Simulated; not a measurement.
# HfZn, a composed functional: a self-consistent calculation at fixed positions

Program: an electronic-structure code (development build), plane waves with its own PAW datasets. The cell is a known structure type with other elements put in, then strained and with its atoms displaced. It was generated, and needn't be a real material.

## Input

Lengths are in Å, energies in eV and positions fractional. Keys for the starting density, mixing and convergence are left out.

```yaml
crystal:
  lattice:
    - [3.406879, 0.015109, -0.053038]
    - [0.015109, 3.454431, -0.015078]
    - [-0.053038, -0.015078, 3.409339]
  atoms:
    - { symbol: Hf, position: [0.019721, 0.033717, 0.988865] }
    - { symbol: Zn, position: [0.436275, 0.558341, 0.46158] }
kpoints:
  mp_grid: { grid: [5, 5, 5], shift: [0.0, 0.5, 0.0] }
magnetization:
  spin_polarized: false
scf:
  occupations: { method: fermi_dirac, width: 0.0641 }
  lower_state_search: "off"
hamiltonian:
  pseudopotentials: { kind: paw }
  xc: { exchange: r2scan, correlation: pbe }
basis:
  ecutwfc: 500
```

## Result

- Free energy: -19055.9271 eV per cell, -9527.9635 eV per atom (its zero depends on the PAW datasets)
- Energy extrapolated to zero smearing: -19055.9231 eV per cell
- Valence electrons: 38
- k-points at the start of the run: 63
- Spin: not polarised

Electrons near each atom are the smooth valence density's integral over a sphere (radii in Å: Hf 1.40, Zn 1.40). The spheres may overlap, only waves up to 11 Å⁻¹ are summed, and the values aren't ionic charges.

| Atom | Electrons |
|---|---|
| Hf 1 | 23.79 |
| Zn 2 | 11.38 |

Long-wave Fourier components of the smooth valence density, as its integral over the cell times exp(-iG·r), in electrons:

| h k l | d, Å | Re | Im |
|---|---|---|---|
| 0 1 0 | 3.454 | 9.94 | -0.68 |
| 0 0 1 | 3.408 | 9.88 | -0.89 |
| 1 0 0 | 3.405 | 10.2 | -5.91 |
| 1 0 -1 | 2.447 | 21.8 | -1.66 |
| 0 1 -1 | 2.437 | 20.2 | -8.34 |
| 1 1 0 | 2.436 | 21.3 | -4.60 |
| 0 1 1 | 2.416 | 21.8 | -2.98 |
| 1 -1 0 | 2.415 | 19.9 | 6.40 |
| 1 0 1 | 2.372 | 20.2 | 3.58 |
| 1 1 -1 | 2.009 | 5.03 | -3.52 |
| 1 -1 -1 | 1.985 | 6.64 | -2.92 |
| 1 1 1 | 1.956 | 5.49 | -4.79 |
| 1 -1 1 | 1.956 | 8.42 | -3.34 |
| 0 2 0 | 1.727 | 13.4 | -7.92 |

This state isn't known to be the ground state.
